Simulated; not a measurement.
# K2OsCl6, PBE: a self-consistent calculation at fixed positions

Program: an electronic-structure code (development build), plane waves with its own PAW datasets. The cell is strained, with displaced atoms. It was generated, and needn't be a real material.

## Input

Lengths are in Å, energies in eV and positions fractional. Keys for the starting density, mixing and convergence are left out.

```yaml
crystal:
  lattice:
    - [0.125803, 4.769868, 4.649319]
    - [4.810713, 0.032614, 4.742508]
    - [4.868994, 4.921339, -0.025667]
  atoms:
    - { symbol: K, position: [0.271369, 0.224285, 0.267528] }
    - { symbol: K, position: [0.754155, 0.725721, 0.736154] }
    - { symbol: Os, position: [0.017709, 0.003467, 0.97636] }
    - { symbol: Cl, position: [0.775297, 0.235851, 0.246533] }
    - { symbol: Cl, position: [0.23858, 0.769973, 0.237279] }
    - { symbol: Cl, position: [0.232615, 0.791393, 0.735363] }
    - { symbol: Cl, position: [0.773672, 0.240528, 0.734544] }
    - { symbol: Cl, position: [0.247327, 0.231377, 0.754444] }
    - { symbol: Cl, position: [0.77221, 0.743759, 0.246897] }
kpoints:
  mp_grid: { grid: [4, 3, 3], shift: [0.5, 0.5, 0.0] }
magnetization:
  spin_polarized: false
scf:
  occupations: { method: fermi_dirac }
  lower_state_search: "off"
hamiltonian:
  pseudopotentials: { kind: paw }
  xc: pbe
basis:
  ecutwfc: 420
```

## Result

- Free energy: -20946.6339 eV per cell, -2327.4038 eV per atom (its zero depends on the PAW datasets)
- Energy extrapolated to zero smearing: -20946.4983 eV per cell
- Valence electrons: 76
- k-points at the start of the run: 18
- Spin: not polarised

Electrons near each atom are the smooth valence density's integral over a sphere (radii in Å: K 1.40, Os 1.40, Cl 1.28). The spheres may overlap, only waves up to 11 Å⁻¹ are summed, and the values aren't ionic charges.

| Atom | Electrons |
|---|---|
| K 1 | 7.82 |
| K 2 | 7.81 |
| Os 3 | 15.16 |
| Cl 4 | 6.24 |
| Cl 5 | 6.27 |
| Cl 6 | 6.39 |
| Cl 7 | 6.27 |
| Cl 8 | 6.40 |
| Cl 9 | 6.25 |

Long-wave Fourier components of the smooth valence density, as the integral over the cell of the density times exp(-iG·r), in electrons:

| h k l | d, Å | Re | Im |
|---|---|---|---|
| 0 0 1 | 5.597 | 11.4 | 1.83 |
| 1 1 1 | 5.558 | 16.6 | 0.35 |
| 0 1 0 | 5.510 | 16.7 | -0.45 |
| 1 0 0 | 5.367 | 15.8 | -1.43 |
| 1 0 1 | 4.825 | 9.58 | 0.81 |
| 0 1 1 | 4.774 | 9.58 | 1.29 |
| 1 1 0 | 4.707 | 9.34 | -4.80 |
| 1 1 2 | 3.461 | 12.5 | 1.43 |
| 0 1 -1 | 3.413 | 12.4 | -0.66 |
| 1 2 1 | 3.377 | 12.8 | 2.63 |
| 1 -1 0 | 3.330 | 12.9 | -5.00 |
| 2 1 1 | 3.328 | 12.6 | -1.17 |
| 1 0 -1 | 3.327 | 12.4 | -3.21 |
| 1 0 2 | 2.949 | 8.98 | 1.19 |

This state isn't known to be the ground state.
